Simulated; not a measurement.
# Co3ReB2, r2SCAN: a self-consistent calculation at fixed positions

Program: an electronic-structure code (development build), plane waves with its own PAW datasets. The cell is a known structure type with other elements put in, at an estimated volume. It was generated, and needn't be a real material.

## Input

Lengths are in Å, energies in eV and positions fractional. Keys for the starting density, mixing and convergence are left out.

```yaml
crystal:
  lattice:
    - [4.81135684, 0.0, 0.0]
    - [-2.40567893, 4.16676059, 0.0]
    - [0.0, 0.0, 2.91480362]
  atoms:
    - { symbol: Co, position: [0.5, 0.0, 0.5] }
    - { symbol: Co, position: [0.5, 0.5, 0.5] }
    - { symbol: Co, position: [0.0, 0.5, 0.5] }
    - { symbol: Re, position: [0.0, 0.0, 0.0] }
    - { symbol: B, position: [0.3333, 0.6667, 0.0] }
    - { symbol: B, position: [0.6666, 0.3333, 0.0] }
kpoints:
  mp_grid: { grid: [4, 4, 6], shift: [0.0, 0.0, 0.5] }
magnetization:
  spin_polarized: false
scf:
  occupations: { method: fermi_dirac }
  lower_state_search: "off"
hamiltonian:
  pseudopotentials: { kind: paw }
  xc: r2scan
basis:
  ecutwfc: 500
```

## Result

- Free energy: -26587.9882 eV per cell, -4431.3314 eV per atom (its zero depends on the PAW datasets)
- Energy extrapolated to zero smearing: -26587.9004 eV per cell
- Valence electrons: 72
- k-points at the start of the run: 21
- Spin: not polarised

Electrons near each atom are the smooth valence density's integral over a sphere (radii in Å: Co 1.39, Re 1.40, B 1.15). The spheres may overlap, only waves up to 11 Å⁻¹ are summed, and the values aren't ionic charges.

| Atom | Electrons |
|---|---|
| Co 1 | 17.68 |
| Co 2 | 17.68 |
| Co 3 | 17.68 |
| Re 4 | 13.39 |
| B 5 | 3.27 |
| B 6 | 3.27 |

Long-wave Fourier components of the smooth valence density, as its integral over the cell times exp(-iG·r), in electrons:

| h k l | d, Å | Re | Im |
|---|---|---|---|
| 0 1 0 | 4.167 | -5.64 | 0.00 |
| 1 0 0 | 4.167 | -5.64 | 0.00 |
| 1 -1 0 | 4.167 | -5.64 | 0.00 |
| 0 0 1 | 2.915 | -26.9 | 0.00 |
| 1 1 0 | 2.406 | -3.13 | 0.00 |
| 1 -2 0 | 2.406 | -3.13 | 0.00 |
| 2 -1 0 | 2.406 | -3.13 | 0.00 |
| 0 1 1 | 2.388 | 16.2 | 0.00 |
| 0 1 -1 | 2.388 | 16.2 | 0.00 |
| 1 0 1 | 2.388 | 16.2 | 0.00 |
| 1 0 -1 | 2.388 | 16.2 | 0.00 |
| 1 -1 1 | 2.388 | 16.2 | 0.00 |
| 1 -1 -1 | 2.388 | 16.2 | 0.00 |
| 0 2 0 | 2.083 | 34.0 | 0.00 |

This state isn't known to be the ground state.
